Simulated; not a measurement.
# MnCsCl3, r2SCAN +U with spin-orbit coupling: a self-consistent calculation at fixed positions

Program: an electronic-structure code (development build), plane waves with its own PAW datasets. The cell is a known structure type with other elements put in, at an estimated volume. It was generated, and needn't be a real material.

## Input

Lengths are in Å, energies in eV and positions fractional. Keys for the starting density, mixing and convergence are left out.

```yaml
crystal:
  lattice:
    - [5.368033, 0.0, 0.0]
    - [0.0, 5.368033, 0.0]
    - [0.0, 0.0, 5.368033]
  atoms:
    - { symbol: Mn, position: [0.5, 0.5, 0.5], spin: 4.5, spin_axis: [0.0, 0.0, 1.0] }
    - { symbol: Cs, position: [0.0, 0.0, 0.0] }
    - { symbol: Cl, position: [0.5, 0.5, 0.0] }
    - { symbol: Cl, position: [0.0, 0.5, 0.5] }
    - { symbol: Cl, position: [0.5, 0.0, 0.5] }
kpoints:
  mp_grid: { grid: [4, 4, 4], shift: [0.5, 0.5, 0.5] }
magnetization:
  noncollinear: true
  spin_orbit: true
scf:
  occupations: { method: fermi_dirac }
hamiltonian:
  pseudopotentials: { kind: paw_fr }
  xc: r2scan
  hubbard:
    projectors: all-electron-ortho-atomic
    sites: [{ species: Mn, l: d, u_eff: 2.82 }]
basis:
  ecutwfc: 500
```

## Result

- Free energy: -12834.5590 eV per cell, -2566.9118 eV per atom (its zero depends on the PAW datasets)
- Energy extrapolated to zero smearing: -12834.5590 eV per cell
- Valence electrons: 45
- k-points at the start of the run: 6
- Spin: spinor wavefunctions
- Total spin moment of the cell: about (0.0, 0.0, 5.0) μB

Electrons near each atom are the smooth valence density's integral over a sphere (radii in Å: Mn 1.40, Cs 1.40, Cl 1.28). The spheres may overlap, only waves up to 11 Å⁻¹ are summed, and the values aren't ionic charges. The spin moments are the program's own, under a smooth weight round each atom that overlaps its neighbours', so an atom can show some of a neighbour's spin and they needn't add up to the total.

| Atom | Electrons | Spin moment (x, y, z), μB |
|---|---|---|
| Mn 1 | 13.51 | 0.00, 0.00, 4.38 |
| Cs 2 | 6.67 | 0.00, 0.00, 0.00 |
| Cl 3 | 6.22 | 0.00, 0.00, 0.04 |
| Cl 4 | 6.22 | 0.00, 0.00, 0.04 |
| Cl 5 | 6.22 | 0.00, 0.00, 0.04 |

Eigenvalues of the Hubbard occupation matrices (spin and orbital together):

- Mn 1 3d: 0.02 0.02 0.02 0.06 0.06 0.99 0.99 1.00 1.00 1.00

Long-wave Fourier components of the smooth valence density, as the integral over the cell of the density times exp(-iG·r), in electrons:

| h k l | d, Å | Re | Im |
|---|---|---|---|
| 0 0 1 | 5.368 | -12.4 | 0.00 |
| 0 1 0 | 5.368 | -12.4 | 0.00 |
| 1 0 0 | 5.368 | -12.4 | 0.00 |
| 0 1 1 | 3.796 | 11.1 | 0.00 |
| 0 1 -1 | 3.796 | 11.1 | 0.00 |
| 1 0 1 | 3.796 | 11.1 | 0.00 |
| 1 0 -1 | 3.796 | 11.1 | 0.00 |
| 1 1 0 | 3.796 | 11.1 | 0.00 |
| 1 -1 0 | 3.796 | 11.1 | 0.00 |
| 1 1 1 | 3.099 | 3.87 | 0.00 |
| 1 1 -1 | 3.099 | 3.87 | 0.00 |
| 1 -1 1 | 3.099 | 3.87 | 0.00 |
| 1 -1 -1 | 3.099 | 3.87 | 0.00 |
| 0 0 2 | 2.684 | 20.7 | 0.00 |

This state isn't known to be the ground state.
